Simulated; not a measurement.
# HfCa5, BLYP: a self-consistent calculation at fixed positions

Program: an electronic-structure code (development build), plane waves with its own PAW datasets. The cell is a known structure type with other elements put in, then strained and with its atoms displaced. It was generated, and needn't be a real material.

## Input

Lengths are in Å, energies in eV and positions fractional. Keys for the starting density, mixing and convergence are left out.

```yaml
crystal:
  lattice:
    - [0.04077, 4.387725, 4.532637]
    - [4.247905, 0.122309, 4.451098]
    - [4.207216, 4.265497, 0.162998]
  atoms:
    - { symbol: Hf, position: [0.968415, 0.011228, 0.987949] }
    - { symbol: Ca, position: [0.607602, 0.60852, 0.628334] }
    - { symbol: Ca, position: [0.139975, 0.591253, 0.679405] }
    - { symbol: Ca, position: [0.611894, 0.6594, 0.138224] }
    - { symbol: Ca, position: [0.607103, 0.127515, 0.59375] }
    - { symbol: Ca, position: [0.233969, 0.254064, 0.270484] }
kpoints:
  mp_grid: { grid: [4, 4, 4], shift: [0.0, 0.0, 0.5] }
magnetization:
  spin_polarized: false
scf:
  occupations: { method: cold, width: 0.0114 }
  lower_state_search: "off"
hamiltonian:
  pseudopotentials: { kind: paw }
  xc: blyp
basis:
  ecutwfc: 420
```

## Result

- Free energy: -24852.2797 eV per cell, -4142.0466 eV per atom (its zero depends on the PAW datasets)
- Energy extrapolated to zero smearing: -24852.2797 eV per cell
- Valence electrons: 76
- k-points at the start of the run: 32
- Spin: not polarised

Electrons near each atom are the smooth valence density's integral over a sphere (radii in Å: Hf 1.40, Ca 1.40). The spheres may overlap, only waves up to 11 Å⁻¹ are summed, and the values aren't ionic charges.

| Atom | Electrons |
|---|---|
| Hf 1 | 23.80 |
| Ca 2 | 8.76 |
| Ca 3 | 8.75 |
| Ca 4 | 8.75 |
| Ca 5 | 8.75 |
| Ca 6 | 8.53 |

Long-wave Fourier components of the smooth valence density, as its integral over the cell times exp(-iG·r), in electrons:

| h k l | d, Å | Re | Im |
|---|---|---|---|
| 1 1 1 | 5.077 | 9.54 | 3.51 |
| 1 0 0 | 5.014 | 9.26 | 5.44 |
| 0 1 0 | 4.894 | 10.4 | 0.79 |
| 0 0 1 | 4.832 | 10.8 | 4.97 |
| 1 1 0 | 4.404 | 12.7 | 2.30 |
| 1 0 1 | 4.260 | 18.8 | 5.55 |
| 0 1 1 | 4.207 | 14.2 | 0.87 |
| 2 1 1 | 3.152 | 22.3 | 8.84 |
| 1 2 1 | 3.071 | 23.0 | -3.70 |
| 1 0 -1 | 3.014 | 22.9 | 1.40 |
| 1 -1 0 | 2.994 | 22.3 | 7.86 |
| 1 1 2 | 2.992 | 21.0 | 4.07 |
| 0 1 -1 | 2.979 | 21.9 | 3.52 |
| 2 2 1 | 2.693 | 25.5 | -3.11 |

This state isn't known to be the ground state.
